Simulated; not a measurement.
# Bi2Na6, PBE: a self-consistent calculation at fixed positions

Program: an electronic-structure code (development build), plane waves with its own PAW datasets. The cell matches entry 1010291 of the Crystallography Open Database, at 1.007 times its volume per atom.

## Input

Lengths are in Å, energies in eV and positions fractional. Keys for the starting density, mixing and convergence are left out.

```yaml
crystal:
  lattice:
    - [5.459892, 0.0, 0.0]
    - [-2.729946, 4.728409, 0.0]
    - [0.0, 0.0, 9.676076]
  atoms:
    - { symbol: Bi, position: [0.3333, 0.6667, 0.25] }
    - { symbol: Bi, position: [0.6666, 0.3333, 0.75] }
    - { symbol: Na, position: [0.0, 0.0, 0.25] }
    - { symbol: Na, position: [0.0, 0.0, 0.75] }
    - { symbol: Na, position: [0.3333, 0.6667, 0.583] }
    - { symbol: Na, position: [0.6666, 0.3333, 0.083] }
    - { symbol: Na, position: [0.3333, 0.6667, 0.917] }
    - { symbol: Na, position: [0.6667, 0.3334, 0.417] }
kpoints:
  mp_grid: { grid: [4, 4, 2], shift: [0.0, 0.0, 0.0] }
magnetization:
  spin_polarized: false
scf:
  occupations: { method: fermi_dirac }
  lower_state_search: "off"
hamiltonian:
  pseudopotentials: { kind: paw }
  xc: pbe
basis:
  ecutwfc: 420
```

## Result

- Free energy: -33714.6815 eV per cell, -4214.3352 eV per atom (its zero depends on the PAW datasets)
- Energy extrapolated to zero smearing: -33714.6687 eV per cell
- Valence electrons: 84
- k-points at the start of the run: 20
- Spin: not polarised

Electrons near each atom are the smooth valence density's integral over a sphere (radii in Å: Bi 1.40, Na 1.40). The spheres may overlap, only waves up to 11 Å⁻¹ are summed, and the values aren't ionic charges.

| Atom | Electrons |
|---|---|
| Bi 1 | 12.93 |
| Bi 2 | 12.93 |
| Na 3 | 8.28 |
| Na 4 | 8.28 |
| Na 5 | 8.23 |
| Na 6 | 8.23 |
| Na 7 | 8.23 |
| Na 8 | 8.23 |

Long-wave Fourier components of the smooth valence density, as its integral over the cell times exp(-iG·r), in electrons:

| h k l | d, Å | Re | Im |
|---|---|---|---|
| 0 0 2 | 4.838 | -23.2 | 0.00 |
| 0 1 0 | 4.728 | -11.5 | 0.00 |
| 1 0 0 | 4.728 | -11.5 | -0.01 |
| 1 -1 0 | 4.728 | -11.5 | -0.01 |
| 0 1 1 | 4.248 | 5.77 | 0.00 |
| 0 1 -1 | 4.248 | -5.76 | 0.00 |
| 1 0 1 | 4.248 | -5.76 | -0.01 |
| 1 0 -1 | 4.248 | 5.75 | 0.00 |
| 1 -1 1 | 4.248 | 5.76 | 0.00 |
| 1 -1 -1 | 4.248 | -5.76 | 0.00 |
| 0 1 2 | 3.382 | -12.0 | 0.00 |
| 0 1 -2 | 3.382 | -12.0 | 0.00 |
| 1 0 2 | 3.382 | -12.0 | 0.00 |
| 1 0 -2 | 3.382 | -12.0 | 0.00 |

This state isn't known to be the ground state.
